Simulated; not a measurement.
# HgSnCu2S4, a composed functional: a self-consistent calculation at fixed positions

Program: an electronic-structure code (development build), plane waves with its own PAW datasets. The cell matches entry 2312276 of the Crystallography Open Database, at 1.024 times its volume per atom.

## Input

Lengths are in Å, energies in eV and positions fractional. Keys for the starting density, mixing and convergence are left out.

```yaml
crystal:
  lattice:
    - [0.0, 5.623716, 0.0]
    - [5.623716, 0.0, 0.0]
    - [2.811858, 2.811858, -5.472737]
  atoms:
    - { symbol: Hg, position: [0.0, 0.0, 0.0] }
    - { symbol: Sn, position: [0.5, 0.5, 0.0] }
    - { symbol: Cu, position: [0.25, 0.75, 0.5] }
    - { symbol: Cu, position: [0.75, 0.25, 0.5] }
    - { symbol: S, position: [0.60342, 0.60342, 0.27356] }
    - { symbol: S, position: [0.39658, 0.87698, 0.72644] }
    - { symbol: S, position: [0.12302, 0.12302, 0.27356] }
    - { symbol: S, position: [0.87698, 0.39658, 0.72644] }
kpoints:
  mp_grid: { grid: [2, 2, 2], shift: [0, 0, 0] }
magnetization:
  spin_polarized: false
scf:
  occupations: { method: fermi_dirac }
hamiltonian:
  pseudopotentials: { kind: paw }
  xc:
    exchange: hjs_pbesol
    correlation: pbesol
    exx: { coeff: 0.321, omega: 0.273 }
basis:
  ecutwfc: 420
```

## Result

The hybrid ran on the mesh above. Its free energy and density were then corrected to a 4×4×4 mesh, by adding the change that a PBEsol run showed between the two meshes.

- Free energy: -36474.2937 eV per cell, -4559.2867 eV per atom (its zero depends on the PAW datasets)
- Valence electrons: 96
- k-points at the start of the run: 4
- Spin: not polarised

Electrons near each atom are the smooth valence density's integral over a sphere (radii in Å: Hg 1.40, Sn 1.40, Cu 1.40, S 1.32). The spheres may overlap, only waves up to 11 Å⁻¹ are summed, and the values aren't ionic charges.

| Atom | Electrons |
|---|---|
| Hg 1 | 18.57 |
| Sn 2 | 12.30 |
| Cu 3 | 18.68 |
| Cu 4 | 18.68 |
| S 5 | 5.41 |
| S 6 | 5.41 |
| S 7 | 5.41 |
| S 8 | 5.41 |

Long-wave Fourier components of the smooth valence density, as its integral over the cell times exp(-iG·r), in electrons:

| h k l | d, Å | Re | Im |
|---|---|---|---|
| 0 0 1 | 5.473 | -9.10 | 0.00 |
| 0 1 0 | 5.002 | 4.84 | 0.00 |
| 0 1 1 | 5.002 | 4.84 | 0.00 |
| 1 0 0 | 5.002 | 4.84 | 0.00 |
| 1 0 1 | 5.002 | 4.84 | 0.00 |
| 1 1 1 | 3.977 | -7.63 | 0.00 |
| 1 -1 0 | 3.977 | -7.63 | 0.00 |
| 1 1 0 | 3.217 | 51.9 | -11.6 |
| 1 1 2 | 3.217 | 51.9 | 11.6 |
| 1 -1 1 | 3.217 | 51.9 | -11.6 |
| 1 -1 -1 | 3.217 | 51.9 | 11.6 |
| 0 1 2 | 3.061 | 5.12 | 0.00 |
| 0 1 -1 | 3.061 | 5.12 | 0.00 |
| 1 0 2 | 3.061 | 5.12 | 0.00 |

This state isn't known to be the ground state.
